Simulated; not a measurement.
# RhNb, PBE: a self-consistent calculation at fixed positions

Program: an electronic-structure code (development build), plane waves with its own PAW datasets. The cell is a known structure type with other elements put in, at an estimated volume. It was generated, and needn't be a real material.

## Input

Lengths are in Å, energies in eV and positions fractional. Keys for the starting density, mixing and convergence are left out.

```yaml
crystal:
  lattice:
    - [2.867299, 0.0, 0.0]
    - [0.0, 2.867299, 0.0]
    - [0.0, 0.0, 3.749706]
  atoms:
    - { symbol: Rh, position: [0.0, 0.0, 0.0] }
    - { symbol: Nb, position: [0.5, 0.5, 0.5] }
kpoints:
  mp_grid: { grid: [6, 6, 5], shift: [0.5, 0.5, 0.5] }
magnetization:
  spin_polarized: false
scf:
  occupations: { method: fermi_dirac }
  lower_state_search: "off"
hamiltonian:
  pseudopotentials: { kind: paw }
  xc: pbe
basis:
  ecutwfc: 420
```

## Result

- Free energy: -10956.0192 eV per cell, -5478.0096 eV per atom (its zero depends on the PAW datasets)
- Energy extrapolated to zero smearing: -10955.9860 eV per cell
- Valence electrons: 30
- k-points at the start of the run: 18
- Spin: not polarised

Electrons near each atom are the smooth valence density's integral over a sphere (radii in Å: Rh 1.40, Nb 1.40). The spheres may overlap, only waves up to 11 Å⁻¹ are summed, and the values aren't ionic charges.

| Atom | Electrons |
|---|---|
| Rh 1 | 16.51 |
| Nb 2 | 11.53 |

Long-wave Fourier components of the smooth valence density, as its integral over the cell times exp(-iG·r), in electrons:

| h k l | d, Å | Re | Im |
|---|---|---|---|
| 0 0 1 | 3.750 | 4.14 | 0.00 |
| 0 1 0 | 2.867 | 3.87 | 0.00 |
| 1 0 0 | 2.867 | 3.87 | 0.00 |
| 0 1 1 | 2.278 | 12.6 | 0.00 |
| 0 1 -1 | 2.278 | 12.6 | 0.00 |
| 1 0 1 | 2.278 | 12.6 | 0.00 |
| 1 0 -1 | 2.278 | 12.6 | 0.00 |
| 1 1 0 | 2.027 | 10.5 | 0.00 |
| 1 -1 0 | 2.027 | 10.5 | 0.00 |
| 0 0 2 | 1.875 | 9.23 | 0.00 |
| 1 1 1 | 1.784 | 2.56 | 0.00 |
| 1 1 -1 | 1.784 | 2.56 | 0.00 |
| 1 -1 1 | 1.784 | 2.56 | 0.00 |
| 1 -1 -1 | 1.784 | 2.56 | 0.00 |

This state isn't known to be the ground state.
